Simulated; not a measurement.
# MnRb2Cl6, a composed functional: a self-consistent calculation at fixed positions

Program: an electronic-structure code (development build), plane waves with its own PAW datasets. The cell is a known structure type with other elements put in, at an estimated volume. It was generated, and needn't be a real material.

## Input

Lengths are in Å, energies in eV and positions fractional. Keys for the starting density, mixing and convergence are left out.

```yaml
crystal:
  lattice:
    - [0.0, 4.93744603, 4.93744603]
    - [4.93744603, 0.0, 4.93744603]
    - [4.93744603, 4.93744603, 0.0]
  atoms:
    - { symbol: Mn, position: [0.0, 0.0, 0.0] }
    - { symbol: Rb, position: [0.25, 0.25, 0.25] }
    - { symbol: Rb, position: [0.75, 0.75, 0.75] }
    - { symbol: Cl, position: [0.798, 0.202, 0.202] }
    - { symbol: Cl, position: [0.202, 0.798, 0.202] }
    - { symbol: Cl, position: [0.202, 0.798, 0.798] }
    - { symbol: Cl, position: [0.798, 0.202, 0.798] }
    - { symbol: Cl, position: [0.202, 0.202, 0.798] }
    - { symbol: Cl, position: [0.798, 0.798, 0.202] }
kpoints:
  mp_grid: { grid: [3, 3, 3], shift: [0.0, 0.0, 0.0] }
magnetization:
  spin_polarized: false
scf:
  occupations: { method: fermi_dirac }
  lower_state_search: "off"
hamiltonian:
  pseudopotentials: { kind: paw }
  xc: { exchange: r2scan, correlation: pbesol }
basis:
  ecutwfc: 500
```

## Result

- Free energy: -17005.5089 eV per cell, -1889.5010 eV per atom (its zero depends on the PAW datasets)
- Energy extrapolated to zero smearing: -17005.3191 eV per cell
- Valence electrons: 75
- k-points at the start of the run: 4
- Spin: not polarised

Electrons near each atom are the smooth valence density's integral over a sphere (radii in Å: Mn 1.40, Rb 1.40, Cl 1.28). The spheres may overlap, only waves up to 11 Å⁻¹ are summed, and the values aren't ionic charges.

| Atom | Electrons |
|---|---|
| Mn 1 | 17.13 |
| Rb 2 | 7.46 |
| Rb 3 | 7.46 |
| Cl 4 | 6.50 |
| Cl 5 | 6.50 |
| Cl 6 | 6.50 |
| Cl 7 | 6.50 |
| Cl 8 | 6.50 |
| Cl 9 | 6.50 |

Long-wave Fourier components of the smooth valence density, as its integral over the cell times exp(-iG·r), in electrons:

| h k l | d, Å | Re | Im |
|---|---|---|---|
| 0 0 1 | 5.701 | 23.6 | 0.00 |
| 0 1 0 | 5.701 | 23.6 | 0.00 |
| 1 0 0 | 5.701 | 23.6 | 0.00 |
| 1 1 1 | 5.701 | 23.6 | 0.00 |
| 0 1 1 | 4.937 | 12.8 | 0.00 |
| 1 0 1 | 4.937 | 12.8 | 0.00 |
| 1 1 0 | 4.937 | 12.8 | 0.00 |
| 0 1 -1 | 3.491 | 15.5 | 0.00 |
| 1 0 -1 | 3.491 | 15.5 | 0.00 |
| 1 1 2 | 3.491 | 15.5 | 0.00 |
| 1 2 1 | 3.491 | 15.5 | 0.00 |
| 1 -1 0 | 3.491 | 15.5 | 0.00 |
| 2 1 1 | 3.491 | 15.5 | 0.00 |
| 0 1 2 | 2.977 | 8.89 | 0.00 |

This state isn't known to be the ground state.
